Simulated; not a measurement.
# As4Er2Ni7, PBE: a self-consistent calculation at fixed positions

Program: an electronic-structure code (development build), plane waves with its own PAW datasets. The cell is a crystal's, with a point defect. It was generated, and needn't be a real material.

## Input

Lengths are in Å, energies in eV and positions fractional. Keys for the starting density, mixing and convergence are left out.

```yaml
crystal:
  lattice:
    - [7.215376, 0.00248, -0.003364]
    - [0.00248, 7.215336, 0.000408]
    - [-0.001751, 0.000212, 3.752964]
  atoms:
    - { symbol: As, position: [0.227261, 0.811058, 0.974938] }
    - { symbol: As, position: [0.740598, 0.716463, 0.467539] }
    - { symbol: As, position: [0.819307, 0.220198, 0.920635] }
    - { symbol: As, position: [0.278589, 0.285588, 0.503005] }
    - { symbol: Er, position: [0.981945, 0.987504, 0.565659] }
    - { symbol: Er, position: [0.523163, 0.5289, 0.977505] }
    - { symbol: Ni, position: [0.335499, 0.092276, 0.927596] }
    - { symbol: Ni, position: [0.651973, 0.889421, 0.061824] }
    - { symbol: Ni, position: [0.613902, 0.160233, 0.535121] }
    - { symbol: Ni, position: [0.878453, 0.386062, 0.414545] }
    - { symbol: Ni, position: [0.930424, 0.659877, 0.943295] }
    - { symbol: Ni, position: [0.18536, 0.625332, 0.512214] }
    - { symbol: Ni, position: [0.078766, 0.355409, 0.03717] }
kpoints:
  mp_grid: { grid: [3, 3, 5], shift: [0.5, 0.5, 0.5] }
magnetization:
  spin_polarized: false
scf:
  occupations: { method: fermi_dirac }
  lower_state_search: "off"
hamiltonian:
  pseudopotentials: { kind: paw }
  xc: pbe
basis:
  ecutwfc: 420
```

## Result

- Free energy: -84478.0728 eV per cell, -6498.3133 eV per atom (its zero depends on the PAW datasets)
- Energy extrapolated to zero smearing: -84477.4358 eV per cell
- Valence electrons: 230
- k-points at the start of the run: 23
- Spin: not polarised

Electrons near each atom are the smooth valence density's integral over a sphere (radii in Å: As 1.40, Er 1.40, Ni 1.38). The spheres may overlap, only waves up to 11 Å⁻¹ are summed, and the values aren't ionic charges.

| Atom | Electrons |
|---|---|
| As 1 | 14.55 |
| As 2 | 14.75 |
| As 3 | 14.95 |
| As 4 | 14.47 |
| Er 5 | 20.37 |
| Er 6 | 20.08 |
| Ni 7 | 17.99 |
| Ni 8 | 17.86 |
| Ni 9 | 17.81 |
| Ni 10 | 18.25 |
| Ni 11 | 17.96 |
| Ni 12 | 17.80 |
| Ni 13 | 18.33 |

Long-wave Fourier components of the smooth valence density, as its integral over the cell times exp(-iG·r), in electrons:

| h k l | d, Å | Re | Im |
|---|---|---|---|
| 1 0 0 | 7.215 | 22.7 | 9.95 |
| 0 1 0 | 7.215 | -5.93 | -6.45 |
| 1 1 0 | 5.104 | -15.0 | 7.10 |
| 1 -1 0 | 5.100 | -8.43 | 1.40 |
| 0 0 1 | 3.753 | 13.3 | 13.6 |
| 2 0 0 | 3.608 | -10.1 | -5.45 |
| 0 2 0 | 3.608 | -13.4 | -10.8 |
| 1 0 -1 | 3.331 | -23.6 | -7.88 |
| 0 1 1 | 3.330 | 0.14 | 26.9 |
| 0 1 -1 | 3.329 | -4.11 | 0.88 |
| 1 0 1 | 3.328 | -6.48 | -6.12 |
| 2 1 0 | 3.228 | 5.93 | -7.90 |
| 1 2 0 | 3.228 | -13.7 | 15.6 |
| 2 -1 0 | 3.226 | -29.2 | 4.61 |

This state isn't known to be the ground state.
